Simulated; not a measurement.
# AuLi2SbSe, a composed functional: a self-consistent calculation at fixed positions

Program: an electronic-structure code (development build), plane waves with its own PAW datasets. The cell is a crystal's, with a point defect. It was generated, and needn't be a real material.

## Input

Lengths are in Å, energies in eV and positions fractional. Keys for the starting density, mixing and convergence are left out.

```yaml
crystal:
  lattice:
    - [0.071617, 3.615974, 3.561602]
    - [3.666568, 0.004336, 3.628884]
    - [3.644657, 3.661344, 0.026247]
  atoms:
    - { symbol: Au, position: [0.777616, 0.720298, 0.691213] }
    - { symbol: Li, position: [0.477523, 0.546026, 0.510767] }
    - { symbol: Sb, position: [0.940094, 0.033428, 0.039423] }
    - { symbol: Li, position: [0.271453, 0.282838, 0.240595] }
    - { symbol: Se, position: [0.887393, 0.409159, 0.154347] }
kpoints:
  mp_grid: { grid: [5, 4, 4], shift: [0.5, 0.5, 0.5] }
magnetization:
  spin_polarized: false
scf:
  occupations: { method: cold, width: 0.0179 }
  lower_state_search: "off"
hamiltonian:
  pseudopotentials: { kind: paw }
  xc: { exchange: pbe, correlation: pbe }
basis:
  ecutwfc: 420
```

## Result

- Free energy: -25510.0699 eV per cell, -5102.0140 eV per atom (its zero depends on the PAW datasets)
- Energy extrapolated to zero smearing: -25510.0699 eV per cell
- Valence electrons: 56
- k-points at the start of the run: 40
- Spin: not polarised

Electrons near each atom are the smooth valence density's integral over a sphere (radii in Å: Au 1.40, Li 1.40, Sb 1.40, Se 1.40). The spheres may overlap, only waves up to 11 Å⁻¹ are summed, and the values aren't ionic charges.

| Atom | Electrons |
|---|---|
| Au 1 | 17.99 |
| Li 2 | 3.15 |
| Sb 3 | 13.46 |
| Li 4 | 3.41 |
| Se 5 | 15.93 |

Long-wave Fourier components of the smooth valence density, as its integral over the cell times exp(-iG·r), in electrons:

| h k l | d, Å | Re | Im |
|---|---|---|---|
| 1 1 1 | 4.210 | 2.74 | -15.8 |
| 0 1 0 | 4.204 | -5.26 | 3.62 |
| 0 0 1 | 4.169 | 10.7 | -1.80 |
| 1 0 0 | 4.100 | 20.0 | 24.3 |
| 1 0 1 | 3.636 | 8.57 | -4.28 |
| 0 1 1 | 3.619 | -13.6 | -7.26 |
| 1 1 0 | 3.581 | -6.81 | -9.67 |
| 1 1 2 | 2.583 | 10.2 | 9.74 |
| 1 2 1 | 2.579 | 25.4 | 9.28 |
| 0 1 -1 | 2.566 | 20.7 | -12.3 |
| 1 -1 0 | 2.547 | 9.05 | 0.24 |
| 2 1 1 | 2.537 | 14.9 | -4.82 |
| 1 0 -1 | 2.513 | 16.6 | 8.77 |
| 1 2 2 | 2.203 | 5.66 | 0.02 |

This state isn't known to be the ground state.
